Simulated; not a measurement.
# In4AgSnSe8, a composed functional: a self-consistent calculation at fixed positions

Program: an electronic-structure code (development build), plane waves with its own PAW datasets. The cell is a crystal's, with a point defect. It was generated, and needn't be a real material.

## Input

Lengths are in Å, energies in eV and positions fractional. Keys for the starting density, mixing and convergence are left out.

```yaml
crystal:
  lattice:
    - [5.866279, 0.076631, -0.036116]
    - [0.076631, 5.938959, -0.02191]
    - [-0.072453, -0.043954, 11.609461]
  atoms:
    - { symbol: In, position: [0.922613, 0.432418, 0.219376] }
    - { symbol: In, position: [0.466578, 0.018156, 0.750251] }
    - { symbol: In, position: [0.966232, 0.470998, 0.748636] }
    - { symbol: In, position: [0.538069, 0.940609, 0.239273] }
    - { symbol: Ag, position: [0.026489, 0.04849, 0.521827] }
    - { symbol: Sn, position: [0.498989, 0.486108, 0.003263] }
    - { symbol: Se, position: [0.177058, 0.229602, 0.110216] }
    - { symbol: Se, position: [0.258825, 0.796707, 0.915815] }
    - { symbol: Se, position: [0.780945, 0.764113, 0.103575] }
    - { symbol: Se, position: [0.747772, 0.185364, 0.893501] }
    - { symbol: Se, position: [0.694181, 0.741591, 0.606624] }
    - { symbol: Se, position: [0.732947, 0.316101, 0.389294] }
    - { symbol: Se, position: [0.284831, 0.34546, 0.600371] }
    - { symbol: Se, position: [0.310673, 0.750186, 0.415193] }
kpoints:
  mp_grid: { grid: [3, 3, 2], shift: [0.0, 0.0, 0.0] }
magnetization:
  spin_polarized: false
scf:
  occupations: { method: fermi_dirac }
  lower_state_search: "off"
hamiltonian:
  pseudopotentials: { kind: paw }
  xc: { exchange: { rpbe: 0.16, pbe: 0.84 }, correlation: pbe }
basis:
  ecutwfc: 420
```

## Result

- Free energy: -79776.2171 eV per cell, -5698.3012 eV per atom (its zero depends on the PAW datasets)
- Energy extrapolated to zero smearing: -79776.1446 eV per cell
- Valence electrons: 213
- k-points at the start of the run: 10
- Spin: not polarised

Electrons near each atom are the smooth valence density's integral over a sphere (radii in Å: In 1.40, Ag 1.40, Sn 1.40, Se 1.40). The spheres may overlap, only waves up to 11 Å⁻¹ are summed, and the values aren't ionic charges.

| Atom | Electrons |
|---|---|
| In 1 | 11.74 |
| In 2 | 11.43 |
| In 3 | 11.32 |
| In 4 | 11.42 |
| Ag 5 | 18.00 |
| Sn 6 | 12.29 |
| Se 7 | 15.12 |
| Se 8 | 15.00 |
| Se 9 | 15.20 |
| Se 10 | 15.04 |
| Se 11 | 14.85 |
| Se 12 | 14.96 |
| Se 13 | 14.91 |
| Se 14 | 14.81 |

Long-wave Fourier components of the smooth valence density, as its integral over the cell times exp(-iG·r), in electrons:

| h k l | d, Å | Re | Im |
|---|---|---|---|
| 0 0 1 | 11.609 | -2.08 | 1.59 |
| 0 1 0 | 5.937 | 3.07 | -5.51 |
| 1 0 0 | 5.864 | -2.79 | 6.31 |
| 0 0 2 | 5.804 | 19.1 | -13.0 |
| 0 1 -1 | 5.302 | -7.57 | -2.82 |
| 0 1 1 | 5.271 | -5.44 | 5.57 |
| 1 0 -1 | 5.260 | -16.9 | 8.81 |
| 1 0 1 | 5.209 | -0.03 | 1.32 |
| 1 1 0 | 4.227 | -5.16 | -26.4 |
| 0 1 -2 | 4.166 | 2.50 | -0.77 |
| 1 0 -2 | 4.151 | 4.11 | -2.31 |
| 0 1 2 | 4.136 | 4.43 | 12.6 |
| 1 -1 0 | 4.119 | -8.39 | 14.4 |
| 1 0 2 | 4.100 | 1.09 | -28.5 |

This state isn't known to be the ground state.
